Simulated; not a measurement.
# Tm2Ni2Sb2, PBE +U: a self-consistent calculation at fixed positions

Program: an electronic-structure code (development build), plane waves with its own PAW datasets. The cell is strained, with displaced atoms. It was generated, and needn't be a real material.

## Input

Lengths are in Å, energies in eV and positions fractional. Keys for the starting density, mixing and convergence are left out.

```yaml
crystal:
  lattice:
    - [-3.167508, 0.058069, 3.147393]
    - [3.239155, 0.038989, 3.21904]
    - [-0.01908, 6.415343, 0.097058]
  atoms:
    - { symbol: Tm, position: [0.015096, 0.036479, 0.477125], spin: 2.0 }
    - { symbol: Tm, position: [0.516551, 0.487465, 0.052794], spin: 2.0 }
    - { symbol: Ni, position: [0.969905, 0.521569, 0.291571], spin: 2.0 }
    - { symbol: Ni, position: [0.526127, 0.931061, 0.712129], spin: 2.0 }
    - { symbol: Sb, position: [0.995027, 0.009298, 0.001478], spin: 0.0 }
    - { symbol: Sb, position: [0.530448, 0.477566, 0.502812], spin: 0.0 }
kpoints:
  mp_grid: { grid: [4, 4, 3], shift: [0.0, 0.0, 0.0] }
magnetization:
  spin_polarized: true
scf:
  occupations: { method: fermi_dirac }
hamiltonian:
  pseudopotentials: { kind: paw }
  xc: pbe
  hubbard:
    projectors: all-electron-ortho-atomic
    sites:
      - { species: Ni, l: d, u_eff: 6.48 }
      - { species: Tm, l: f, u_eff: 3.59 }
basis:
  ecutwfc: 420
```

## Result

- Free energy: -50468.4421 eV per cell, -8411.4070 eV per atom (its zero depends on the PAW datasets)
- Energy extrapolated to zero smearing: -50468.3669 eV per cell
- Valence electrons: 112
- k-points at the start of the run: 26
- Spin: collinear
- Total spin moment of the cell: about 3.8 μB

Electrons near each atom are the smooth valence density's integral over a sphere (radii in Å: Tm 1.40, Ni 1.38, Sb 1.40). The spheres may overlap, only waves up to 11 Å⁻¹ are summed, and the values aren't ionic charges. The spin moments are the program's own, from other spheres that don't overlap.

| Atom | Electrons | Spin moment, μB |
|---|---|---|
| Tm 1 | 21.02 | 1.46 |
| Tm 2 | 20.92 | 1.40 |
| Ni 3 | 18.06 | 0.01 |
| Ni 4 | 17.54 | 0.94 |
| Sb 5 | 13.20 | 0.00 |
| Sb 6 | 13.39 | 0.00 |

Long-wave Fourier components of the smooth valence density, as its integral over the cell times exp(-iG·r), in electrons:

| h k l | d, Å | Re | Im |
|---|---|---|---|
| 0 0 1 | 6.413 | -9.23 | -9.63 |
| 0 1 0 | 4.566 | -1.82 | 0.65 |
| 1 0 0 | 4.464 | 0.39 | 8.29 |
| 0 1 1 | 3.750 | -17.2 | 32.1 |
| 1 0 1 | 3.709 | -12.7 | -25.2 |
| 0 1 -1 | 3.690 | -6.88 | -29.0 |
| 1 0 -1 | 3.620 | -14.2 | 25.8 |
| 0 0 2 | 3.207 | 22.5 | -5.30 |
| 1 -1 0 | 3.203 | 25.4 | 0.37 |
| 1 1 0 | 3.182 | 22.7 | -10.8 |
| 1 1 1 | 2.885 | 8.53 | -0.88 |
| 1 -1 1 | 2.873 | -6.44 | -7.24 |
| 1 -1 -1 | 2.858 | 17.5 | 3.67 |
| 1 1 -1 | 2.816 | 4.73 | 12.1 |

This state isn't known to be the ground state. An open f shell has many self-consistent states, and a run often ends in a higher one.
